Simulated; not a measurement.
# RhO3Sr, PBE: a self-consistent calculation at fixed positions

Program: an electronic-structure code (development build), plane waves with its own PAW datasets. The cell is a known structure type with other elements put in, at an estimated volume. It was generated, and needn't be a real material.

## Input

Lengths are in Å, energies in eV and positions fractional. Keys for the starting density, mixing and convergence are left out.

```yaml
crystal:
  lattice:
    - [4.0047508, 0.0, 0.0]
    - [0.0, 4.0047508, 0.0]
    - [0.0, 0.0, 4.0047508]
  atoms:
    - { symbol: Rh, position: [0.0, 0.0, 0.0], spin: 5.0 }
    - { symbol: O, position: [0.5, 0.0, 0.0] }
    - { symbol: O, position: [0.0, 0.5, 0.0] }
    - { symbol: O, position: [0.0, 0.0, 0.5] }
    - { symbol: Sr, position: [0.5, 0.5, 0.5] }
kpoints:
  mp_grid: { grid: [5, 5, 5], shift: [0.0, 0.0, 0.0] }
magnetization:
  spin_polarized: true
scf:
  occupations: { method: fermi_dirac, width: 0.0142 }
hamiltonian:
  pseudopotentials: { kind: paw }
  xc: pbe
basis:
  ecutwfc: 420
```

## Result

- Free energy: -11649.6488 eV per cell, -2329.9298 eV per atom (its zero depends on the PAW datasets)
- Energy extrapolated to zero smearing: -11649.6460 eV per cell
- Valence electrons: 45
- k-points at the start of the run: 10
- Spin: collinear
- Total spin moment of the cell: about 1.8 μB

Electrons near each atom are the smooth valence density's integral over a sphere (radii in Å: Rh 1.40, O 0.95, Sr 1.40). The spheres may overlap, only waves up to 11 Å⁻¹ are summed, and the values aren't ionic charges. The spin moments are the program's own, from other spheres that don't overlap.

| Atom | Electrons | Spin moment, μB |
|---|---|---|
| Rh 1 | 16.71 | 0.96 |
| O 2 | 5.66 | 0.18 |
| O 3 | 5.66 | 0.18 |
| O 4 | 5.66 | 0.18 |
| Sr 5 | 8.00 | 0.01 |

Long-wave Fourier components of the smooth valence density, as the integral over the cell of the density times exp(-iG·r), in electrons:

| h k l | d, Å | Re | Im |
|---|---|---|---|
| 0 0 1 | 4.005 | 11.7 | 0.00 |
| 0 1 0 | 4.005 | 11.7 | 0.00 |
| 1 0 0 | 4.005 | 11.7 | 0.00 |
| 0 1 1 | 2.832 | 9.96 | 0.00 |
| 0 1 -1 | 2.832 | 9.96 | 0.00 |
| 1 0 1 | 2.832 | 9.96 | 0.00 |
| 1 0 -1 | 2.832 | 9.96 | 0.00 |
| 1 1 0 | 2.832 | 9.96 | 0.00 |
| 1 -1 0 | 2.832 | 9.96 | 0.00 |
| 1 1 1 | 2.312 | -5.81 | 0.00 |
| 1 1 -1 | 2.312 | -5.81 | 0.00 |
| 1 -1 1 | 2.312 | -5.81 | 0.00 |
| 1 -1 -1 | 2.312 | -5.81 | 0.00 |
| 0 0 2 | 2.002 | 17.9 | 0.00 |

This state isn't known to be the ground state.
